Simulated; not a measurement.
# F12Tb4, a composed functional: a self-consistent calculation at fixed positions

Program: an electronic-structure code (development build), plane waves with its own PAW datasets. The cell is a slab in vacuum. It was generated, and needn't be a real material.

## Input

Lengths are in Å, energies in eV and positions fractional. Keys for the starting density, mixing and convergence are left out.

```yaml
crystal:
  lattice:
    - [4.27635, 0.0, 0.0]
    - [-0.001599, -6.829021, 0.0]
    - [0.0, 0.0, 22.44932965]
  atoms:
    - { symbol: F, position: [0.939065, 0.248961, 0.43310372] }
    - { symbol: F, position: [0.40006, 0.740095, 0.5674227] }
    - { symbol: F, position: [0.584875, 0.241748, 0.57331232] }
    - { symbol: F, position: [0.074345, 0.752807, 0.41897934] }
    - { symbol: Tb, position: [0.079765, 0.248989, 0.53138013] }
    - { symbol: Tb, position: [0.554633, 0.751289, 0.45989398] }
    - { symbol: Tb, position: [0.445809, 0.236352, 0.38409135] }
    - { symbol: Tb, position: [0.93274, 0.749211, 0.60644943] }
    - { symbol: F, position: [0.390232, 0.072829, 0.47025204] }
    - { symbol: F, position: [0.873047, 0.933316, 0.52328308] }
    - { symbol: F, position: [0.1047, 0.429186, 0.62136954] }
    - { symbol: F, position: [0.628341, 0.562046, 0.37863046] }
    - { symbol: F, position: [0.583607, 0.925536, 0.37883736] }
    - { symbol: F, position: [0.09071, 0.071278, 0.61504033] }
    - { symbol: F, position: [0.90509, 0.559795, 0.52582969] }
    - { symbol: F, position: [0.410038, 0.439446, 0.47117191] }
kpoints:
  mp_grid: { grid: [4, 3, 1], shift: [0.5, 0.0, 0.0] }
magnetization:
  spin_polarized: false
scf:
  occupations: { method: fermi_dirac, width: 0.0562 }
hamiltonian:
  pseudopotentials: { kind: paw }
  xc: { exchange: r2scan, correlation: pbesol }
efield:
  axis: 3
  dipole_correction: true
  amplitude: -0.289
basis:
  ecutwfc: 500
```

## Result

- Free energy: -49614.9830 eV per cell, -3100.9364 eV per atom (its zero depends on the PAW datasets)
- Energy extrapolated to zero smearing: -49614.9677 eV per cell
- Valence electrons: 160
- k-points at the start of the run: 6
- Spin: not polarised

Electrons near each atom are the smooth valence density's integral over a sphere (radii in Å: F 0.96, Tb 1.40). The spheres may overlap, only waves up to 11 Å⁻¹ are summed, and the values aren't ionic charges.

| Atom | Electrons |
|---|---|
| F 1 | 6.77 |
| F 2 | 6.78 |
| F 3 | 6.75 |
| F 4 | 6.76 |
| Tb 5 | 16.70 |
| Tb 6 | 16.72 |
| Tb 7 | 16.61 |
| Tb 8 | 16.66 |
| F 9 | 6.82 |
| F 10 | 6.80 |
| F 11 | 6.73 |
| F 12 | 6.74 |
| F 13 | 6.78 |
| F 14 | 6.75 |
| F 15 | 6.80 |
| F 16 | 6.80 |

Long-wave Fourier components of the smooth valence density, as the integral over the cell of the density times exp(-iG·r), in electrons:

| h k l | d, Å | Re | Im |
|---|---|---|---|
| 0 0 1 | 22.449 | -138 | -2.63 |
| 0 0 2 | 11.225 | 83.9 | 3.24 |
| 0 0 3 | 7.483 | -21.8 | -1.36 |
| 0 1 0 | 6.829 | 1.00 | -0.43 |
| 0 1 1 | 6.533 | -7.06 | -1.01 |
| 0 1 -1 | 6.533 | 5.23 | 1.38 |
| 0 1 2 | 5.834 | 8.45 | 1.74 |
| 0 1 -2 | 5.834 | -7.23 | -1.50 |
| 0 0 4 | 5.612 | -22.2 | -1.53 |
| 0 1 3 | 5.044 | -3.12 | -0.67 |
| 0 1 -3 | 5.044 | 3.12 | 1.46 |
| 0 0 5 | 4.490 | 35.0 | 3.18 |
| 0 1 4 | 4.336 | -7.27 | -2.22 |
| 0 1 -4 | 4.336 | 5.67 | -2.21 |

This state isn't known to be the ground state. Spin polarisation was switched off, and a magnetic state may lie much lower.
